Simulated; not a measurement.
# Er2B6Mo2, PBE: a self-consistent calculation at fixed positions

Program: an electronic-structure code (development build), plane waves with its own PAW datasets. The cell is strained, with displaced atoms. It was generated, and needn't be a real material.

## Input

Lengths are in Å, energies in eV and positions fractional. Keys for the starting density, mixing and convergence are left out.

```yaml
crystal:
  lattice:
    - [6.844757, -0.038365, 0.074647]
    - [-0.017805, 3.302487, 0.042306]
    - [-1.03566, 0.077092, 5.234684]
  atoms:
    - { symbol: Er, position: [0.291875, 0.238861, 0.82434] }
    - { symbol: Er, position: [0.700654, 0.733975, 0.18101] }
    - { symbol: B, position: [0.980603, 0.244246, 0.421467] }
    - { symbol: B, position: [0.008574, 0.732034, 0.60137] }
    - { symbol: Mo, position: [0.805486, 0.290794, 0.690959] }
    - { symbol: Mo, position: [0.205634, 0.746361, 0.301505] }
    - { symbol: B, position: [0.998004, 0.268684, 0.073631] }
    - { symbol: B, position: [0.999983, 0.730056, 0.898083] }
    - { symbol: B, position: [0.473182, 0.250039, 0.399695] }
    - { symbol: B, position: [0.522891, 0.770333, 0.602952] }
kpoints:
  mp_grid: { grid: [3, 5, 4], shift: [0.0, 0.5, 0.5] }
magnetization:
  spin_polarized: false
scf:
  occupations: { method: fermi_dirac }
  lower_state_search: "off"
hamiltonian:
  pseudopotentials: { kind: paw }
  xc: pbe
basis:
  ecutwfc: 420
```

## Result

- Free energy: -35023.4955 eV per cell, -3502.3495 eV per atom (its zero depends on the PAW datasets)
- Energy extrapolated to zero smearing: -35022.9658 eV per cell
- Valence electrons: 90
- k-points at the start of the run: 30
- Spin: not polarised

Electrons near each atom are the smooth valence density's integral over a sphere (radii in Å: Er 1.40, B 1.15, Mo 1.40). The spheres may overlap, only waves up to 11 Å⁻¹ are summed, and the values aren't ionic charges.

| Atom | Electrons |
|---|---|
| Er 1 | 20.20 |
| Er 2 | 20.17 |
| B 3 | 3.26 |
| B 4 | 3.49 |
| Mo 5 | 13.17 |
| Mo 6 | 12.82 |
| B 7 | 3.19 |
| B 8 | 3.47 |
| B 9 | 2.79 |
| B 10 | 2.76 |

Long-wave Fourier components of the smooth valence density, as its integral over the cell times exp(-iG·r), in electrons:

| h k l | d, Å | Re | Im |
|---|---|---|---|
| 1 0 0 | 6.729 | 1.54 | -0.39 |
| 0 0 1 | 5.244 | 4.87 | 0.24 |
| 1 0 -1 | 4.561 | -15.0 | -3.09 |
| 1 0 1 | 3.812 | 8.58 | 0.83 |
| 2 0 0 | 3.365 | -30.6 | 0.13 |
| 0 1 0 | 3.301 | -3.21 | 0.23 |
| 2 0 -1 | 3.102 | 13.8 | -1.73 |
| 1 -1 0 | 2.971 | 12.2 | -2.96 |
| 1 1 0 | 2.957 | -14.6 | -5.02 |
| 0 1 1 | 2.828 | 34.4 | 0.36 |
| 0 1 -1 | 2.761 | -33.2 | -0.71 |
| 1 -1 -1 | 2.709 | 10.4 | 0.46 |
| 1 1 -1 | 2.641 | -12.2 | 1.35 |
| 0 0 2 | 2.622 | -24.0 | 0.11 |

This state isn't known to be the ground state.
